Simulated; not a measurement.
# Zr2CdMn2Ca2Ge2, r2SCAN: a self-consistent calculation at fixed positions

Program: an electronic-structure code (development build), plane waves with its own PAW datasets. The cell is a stack of two films. It was generated, and needn't be a real material.

## Input

Lengths are in Å, energies in eV and positions fractional. Keys for the starting density, mixing and convergence are left out.

```yaml
crystal:
  lattice:
    - [6.735489, -0.047372, 0.096364]
    - [0.465991, -3.83512, 0.05225]
    - [0.123437, -0.10746, 8.504391]
  atoms:
    - { symbol: Zr, position: [0.77791, 0.181917, 0.146368] }
    - { symbol: Zr, position: [0.180715, 0.474554, 0.050966] }
    - { symbol: Cd, position: [0.400942, 0.86666, 0.256091] }
    - { symbol: Mn, position: [0.38581, 0.692297, 0.789571], spin: 4.5 }
    - { symbol: Mn, position: [0.385696, 0.188677, 0.495653], spin: 4.5 }
    - { symbol: Ca, position: [0.052633, 0.69924, 0.499963] }
    - { symbol: Ca, position: [0.727582, 0.186296, 0.791053] }
    - { symbol: Ge, position: [0.605775, 0.694259, 0.499227] }
    - { symbol: Ge, position: [0.171844, 0.19442, 0.784972] }
kpoints:
  mp_grid: { grid: [3, 5, 2], shift: [0.0, 0.0, 0.0] }
magnetization:
  spin_polarized: true
scf:
  occupations: { method: fermi_dirac, width: 0.0334 }
hamiltonian:
  pseudopotentials: { kind: paw }
  xc: r2scan
basis:
  ecutwfc: 500
```

## Result

- Free energy: -36712.7274 eV per cell, -4079.1919 eV per atom (its zero depends on the PAW datasets)
- Energy extrapolated to zero smearing: -36712.7172 eV per cell
- Valence electrons: 122
- k-points at the start of the run: 16
- Spin: collinear
- Total spin moment of the cell: about -1.9 μB

Electrons near each atom are the smooth valence density's integral over a sphere (radii in Å: Zr 1.40, Cd 1.40, Mn 1.40, Ca 1.40, Ge 1.40). The spheres may overlap, only waves up to 11 Å⁻¹ are summed, and the values aren't ionic charges. The spin moments are the program's own, from other spheres that don't overlap.

| Atom | Electrons | Spin moment, μB |
|---|---|---|
| Zr 1 | 9.76 | -0.91 |
| Zr 2 | 9.92 | -0.21 |
| Cd 3 | 19.03 | -0.01 |
| Mn 4 | 14.35 | 3.45 |
| Mn 5 | 14.43 | -3.47 |
| Ca 6 | 8.44 | 0.00 |
| Ca 7 | 8.47 | -0.06 |
| Ge 8 | 13.18 | 0.07 |
| Ge 9 | 13.30 | -0.03 |

Long-wave Fourier components of the smooth valence density, as its integral over the cell times exp(-iG·r), in electrons:

| h k l | d, Å | Re | Im |
|---|---|---|---|
| 0 0 1 | 8.500 | -11.7 | 4.13 |
| 1 0 0 | 6.679 | -26.7 | -25.7 |
| 1 0 1 | 5.318 | 21.5 | 5.98 |
| 1 0 -1 | 5.188 | 10.2 | -7.75 |
| 0 0 2 | 4.250 | -8.16 | 3.61 |
| 0 1 0 | 3.831 | 6.73 | 3.80 |
| 1 0 2 | 3.628 | 15.5 | 1.70 |
| 1 0 -2 | 3.545 | -1.52 | 15.3 |
| 0 1 1 | 3.525 | 7.14 | -19.9 |
| 1 1 0 | 3.522 | -3.94 | -16.1 |
| 0 1 -1 | 3.461 | -13.9 | -3.49 |
| 2 0 0 | 3.340 | -7.07 | 8.69 |
| 1 1 1 | 3.296 | 13.8 | 8.99 |
| 1 1 -1 | 3.213 | 16.9 | -2.51 |

This state isn't known to be the ground state.
